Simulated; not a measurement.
# ZrGaNi2, PBE: a self-consistent calculation at fixed positions

Program: an electronic-structure code (development build), plane waves with its own PAW datasets. The cell is a slab in vacuum. It was generated, and needn't be a real material.

## Input

Lengths are in Å, energies in eV and positions fractional. Keys for the starting density, mixing and convergence are left out.

```yaml
crystal:
  lattice:
    - [4.309553, 0.0, 0.0]
    - [2.170174, -3.748293, 0.0]
    - [0.0, 0.0, 16.494052]
  atoms:
    - { symbol: Zr, position: [0.716302, 0.692959, 0.13574] }
    - { symbol: Ga, position: [0.056722, 0.020704, 0.031252] }
    - { symbol: Ni, position: [0.393012, 0.362566, 0.080626], spin: 2.0 }
    - { symbol: Ni, position: [0.031381, 0.063147, 0.180304], spin: 2.0 }
kpoints:
  mp_grid: { grid: [5, 5, 1], shift: [0.5, 0.5, 0.0] }
magnetization:
  spin_polarized: true
scf:
  occupations: { method: gaussian, width: 0.0386 }
hamiltonian:
  pseudopotentials: { kind: paw }
  xc: pbe
basis:
  ecutwfc: 420
```

## Result

- Free energy: -19644.4759 eV per cell, -4911.1190 eV per atom (its zero depends on the PAW datasets)
- Energy extrapolated to zero smearing: -19644.4738 eV per cell
- Valence electrons: 61
- k-points at the start of the run: 13
- Spin: collinear
- Total spin moment of the cell: about 0.3 μB

Electrons near each atom are the smooth valence density's integral over a sphere (radii in Å: Zr 1.40, Ga 1.40, Ni 1.38). The spheres may overlap, only waves up to 11 Å⁻¹ are summed, and the values aren't ionic charges. The spin moments are the program's own, from other spheres that don't overlap.

| Atom | Electrons | Spin moment, μB |
|---|---|---|
| Zr 1 | 10.10 | 0.08 |
| Ga 2 | 11.96 | 0.01 |
| Ni 3 | 17.61 | 0.01 |
| Ni 4 | 17.56 | 0.07 |

Long-wave Fourier components of the smooth valence density, as the integral over the cell of the density times exp(-iG·r), in electrons:

| h k l | d, Å | Re | Im |
|---|---|---|---|
| 0 0 1 | 16.494 | 43.3 | -36.0 |
| 0 0 2 | 8.247 | 7.97 | -43.2 |
| 0 0 3 | 5.498 | -13.4 | -23.8 |
| 0 0 4 | 4.123 | -9.96 | -4.03 |
| 0 1 0 | 3.748 | 11.4 | -11.6 |
| 1 1 0 | 3.743 | 15.6 | -2.01 |
| 1 0 0 | 3.730 | 10.8 | -8.62 |
| 0 1 1 | 3.655 | -0.54 | -16.8 |
| 0 1 -1 | 3.655 | 11.3 | -1.41 |
| 1 1 1 | 3.650 | 6.24 | -6.26 |
| 1 1 -1 | 3.650 | 14.4 | 10.9 |
| 1 0 1 | 3.638 | 1.58 | -16.2 |
| 1 0 -1 | 3.638 | 6.74 | 0.10 |
| 0 1 2 | 3.412 | -12.1 | -7.78 |

This state isn't known to be the ground state.
